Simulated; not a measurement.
# Ba4Sb4Zn2, a composed functional: a self-consistent calculation at fixed positions

Program: an electronic-structure code (development build), plane waves with its own PAW datasets. The cell is strained, with displaced atoms. It was generated, and needn't be a real material.

## Input

Lengths are in Å, energies in eV and positions fractional. Keys for the starting density, mixing and convergence are left out.

```yaml
crystal:
  lattice:
    - [0.163295, 0.158234, 7.129263]
    - [7.078115, -3.736969, 3.648676]
    - [6.802928, 3.517086, -3.317075]
  atoms:
    - { symbol: Ba, position: [0.240517, 0.107014, 0.63118] }
    - { symbol: Ba, position: [0.702144, 0.925754, 0.344094] }
    - { symbol: Ba, position: [0.214228, 0.668121, 0.072722] }
    - { symbol: Ba, position: [0.7723, 0.357854, 0.933964] }
    - { symbol: Sb, position: [0.291439, 0.822105, 0.410323] }
    - { symbol: Sb, position: [0.732298, 0.173263, 0.610284] }
    - { symbol: Sb, position: [0.218794, 0.382296, 0.82181] }
    - { symbol: Sb, position: [0.802197, 0.603291, 0.1748] }
    - { symbol: Zn, position: [0.255798, 0.499073, 0.515504] }
    - { symbol: Zn, position: [0.728088, 0.508051, 0.503327] }
kpoints:
  mp_grid: { grid: [4, 3, 3], shift: [0.0, 0.0, 0.0] }
magnetization:
  spin_polarized: false
scf:
  occupations: { method: fermi_dirac }
  lower_state_search: "off"
hamiltonian:
  pseudopotentials: { kind: paw }
  xc: { exchange: { pbe: 0.86, slater: 0.14 }, correlation: lyp }
basis:
  ecutwfc: 420
```

## Result

- Free energy: -56071.0716 eV per cell, -5607.1072 eV per atom (its zero depends on the PAW datasets)
- Energy extrapolated to zero smearing: -56071.0607 eV per cell
- Valence electrons: 124
- k-points at the start of the run: 19
- Spin: not polarised

Electrons near each atom are the smooth valence density's integral over a sphere (radii in Å: Ba 1.40, Sb 1.40, Zn 1.40). The spheres may overlap, only waves up to 11 Å⁻¹ are summed, and the values aren't ionic charges.

| Atom | Electrons |
|---|---|
| Ba 1 | 7.38 |
| Ba 2 | 7.34 |
| Ba 3 | 7.34 |
| Ba 4 | 7.36 |
| Sb 5 | 13.20 |
| Sb 6 | 13.20 |
| Sb 7 | 13.24 |
| Sb 8 | 13.19 |
| Zn 9 | 11.22 |
| Zn 10 | 11.21 |

Long-wave Fourier components of the smooth valence density, as its integral over the cell times exp(-iG·r), in electrons:

| h k l | d, Å | Re | Im |
|---|---|---|---|
| 0 1 1 | 6.932 | 28.6 | -1.31 |
| 0 1 0 | 6.621 | -26.2 | -0.90 |
| 1 1 0 | 6.459 | 1.77 | -1.97 |
| 0 0 1 | 6.445 | -27.1 | 1.82 |
| 1 0 -1 | 6.213 | -1.29 | 0.93 |
| 1 0 0 | 5.252 | 0.89 | -0.36 |
| 1 1 -1 | 5.019 | -1.98 | -0.24 |
| 1 1 1 | 4.211 | -23.2 | 4.17 |
| 1 2 0 | 4.177 | 21.3 | 1.15 |
| 1 -1 -1 | 4.162 | 21.0 | -7.17 |
| 0 2 1 | 3.979 | -18.1 | 0.27 |
| 1 2 1 | 3.964 | -0.49 | 2.95 |
| 1 0 -2 | 3.962 | -22.9 | 1.57 |
| 0 1 2 | 3.864 | -17.3 | 5.05 |

This state isn't known to be the ground state.
